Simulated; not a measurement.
# Ge2Au2La2, PBE: a self-consistent calculation at fixed positions

Program: an electronic-structure code (development build), plane waves with its own PAW datasets. The cell is a known structure type with other elements put in, at an estimated volume. It was generated, and needn't be a real material.

## Input

Lengths are in Å, energies in eV and positions fractional. Keys for the starting density, mixing and convergence are left out.

```yaml
crystal:
  lattice:
    - [2.298381, 3.980912, 0.0]
    - [-2.298381, 3.980912, 0.0]
    - [0.0, 0.0, 7.962833]
  atoms:
    - { symbol: Ge, position: [0.3333, 0.3334, 0.4582] }
    - { symbol: Ge, position: [0.6666, 0.6667, 0.9582] }
    - { symbol: Au, position: [0.3333, 0.3334, 0.0014] }
    - { symbol: Au, position: [0.6666, 0.6667, 0.5014] }
    - { symbol: La, position: [0.0, 0.0, 0.25] }
    - { symbol: La, position: [0.0, 0.0, 0.75] }
kpoints:
  mp_grid: { grid: [5, 5, 3], shift: [0.0, 0.0, 0.5] }
magnetization:
  spin_polarized: false
scf:
  occupations: { method: fermi_dirac }
  lower_state_search: "off"
hamiltonian:
  pseudopotentials: { kind: paw }
  xc: pbe
basis:
  ecutwfc: 420
```

## Result

- Free energy: -47394.0859 eV per cell, -7899.0143 eV per atom (its zero depends on the PAW datasets)
- Energy extrapolated to zero smearing: -47394.0689 eV per cell
- Valence electrons: 88
- k-points at the start of the run: 24
- Spin: not polarised

Electrons near each atom are the smooth valence density's integral over a sphere (radii in Å: Ge 1.40, Au 1.40, La 1.40). The spheres may overlap, only waves up to 11 Å⁻¹ are summed, and the values aren't ionic charges.

| Atom | Electrons |
|---|---|
| Ge 1 | 12.96 |
| Ge 2 | 12.96 |
| Au 3 | 17.91 |
| Au 4 | 17.91 |
| La 5 | 8.18 |
| La 6 | 8.18 |

Long-wave Fourier components of the smooth valence density, as its integral over the cell times exp(-iG·r), in electrons:

| h k l | d, Å | Re | Im |
|---|---|---|---|
| 0 0 2 | 3.981 | 36.0 | 10.7 |
| 1 0 0 | 3.981 | -13.7 | -0.01 |
| 0 1 0 | 3.981 | -13.7 | 0.01 |
| 1 1 0 | 3.981 | -13.7 | 0.00 |
| 1 0 1 | 3.561 | -5.04 | -5.41 |
| 1 0 -1 | 3.561 | 5.04 | -5.40 |
| 0 1 1 | 3.561 | -5.04 | -5.40 |
| 0 1 -1 | 3.561 | 5.04 | -5.41 |
| 1 1 1 | 3.561 | 5.04 | 5.41 |
| 1 1 -1 | 3.561 | -5.04 | 5.41 |
| 1 0 2 | 2.815 | -26.1 | -4.50 |
| 1 0 -2 | 2.815 | -26.1 | 4.49 |
| 0 1 2 | 2.815 | -26.1 | -4.49 |
| 0 1 -2 | 2.815 | -26.1 | 4.50 |

This state isn't known to be the ground state.
